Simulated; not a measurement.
# Co4V2Ga2, PBE: a self-consistent calculation at fixed positions

Program: an electronic-structure code (development build), plane waves with its own PAW datasets. The cell is strained, with displaced atoms. It was generated, and needn't be a real material.

## Input

Lengths are in Å, energies in eV and positions fractional. Keys for the starting density, mixing and convergence are left out.

```yaml
crystal:
  lattice:
    - [-2.904886, 0.002005, 2.903882]
    - [2.902019, -0.002692, 2.901015]
    - [-0.004697, 5.795074, -0.000688]
  atoms:
    - { symbol: Co, position: [0.030375, 0.497431, 0.269497] }
    - { symbol: Co, position: [0.513169, 0.046404, 0.76002] }
    - { symbol: Co, position: [0.978918, 0.497741, 0.730465] }
    - { symbol: Co, position: [0.48572, 0.974331, 0.239809] }
    - { symbol: V, position: [0.971485, 0.019431, 0.499538] }
    - { symbol: V, position: [0.503906, 0.515454, 0.996557] }
    - { symbol: Ga, position: [0.013245, 0.99323, 0.010685] }
    - { symbol: Ga, position: [0.527805, 0.500367, 0.522684] }
kpoints:
  mp_grid: { grid: [5, 5, 3], shift: [0.0, 0.5, 0.0] }
magnetization:
  spin_polarized: false
scf:
  occupations: { method: fermi_dirac }
  lower_state_search: "off"
hamiltonian:
  pseudopotentials: { kind: paw }
  xc: pbe
basis:
  ecutwfc: 420
```

## Result

- Free energy: -33896.9901 eV per cell, -4237.1238 eV per atom (its zero depends on the PAW datasets)
- Energy extrapolated to zero smearing: -33896.8208 eV per cell
- Valence electrons: 120
- k-points at the start of the run: 38
- Spin: not polarised

Electrons near each atom are the smooth valence density's integral over a sphere (radii in Å: Co 1.39, V 1.40, Ga 1.40). The spheres may overlap, only waves up to 11 Å⁻¹ are summed, and the values aren't ionic charges.

| Atom | Electrons |
|---|---|
| Co 1 | 16.93 |
| Co 2 | 17.03 |
| Co 3 | 17.09 |
| Co 4 | 16.94 |
| V 5 | 12.45 |
| V 6 | 12.36 |
| Ga 7 | 12.43 |
| Ga 8 | 12.61 |

Long-wave Fourier components of the smooth valence density, as the integral over the cell of the density times exp(-iG·r), in electrons:

| h k l | d, Å | Re | Im |
|---|---|---|---|
| 0 0 1 | 5.795 | -1.75 | 1.08 |
| 1 0 0 | 4.107 | -0.31 | 2.08 |
| 0 1 0 | 4.103 | -0.83 | -2.05 |
| 1 0 1 | 3.353 | -10.7 | -5.88 |
| 0 1 -1 | 3.351 | 0.26 | 4.95 |
| 1 0 -1 | 3.349 | 3.12 | -1.67 |
| 0 1 1 | 3.347 | 12.2 | -0.33 |
| 1 -1 0 | 2.903 | -15.5 | -0.25 |
| 1 1 0 | 2.902 | -14.2 | -0.67 |
| 0 0 2 | 2.897 | -15.1 | -3.37 |
| 1 -1 1 | 2.598 | 8.94 | -0.71 |
| 1 1 -1 | 2.595 | 4.80 | -1.29 |
| 1 1 1 | 2.595 | -1.69 | 0.98 |
| 1 -1 -1 | 2.594 | -5.35 | -2.31 |

This state isn't known to be the ground state. Spin polarisation was switched off, and a magnetic state may lie much lower.
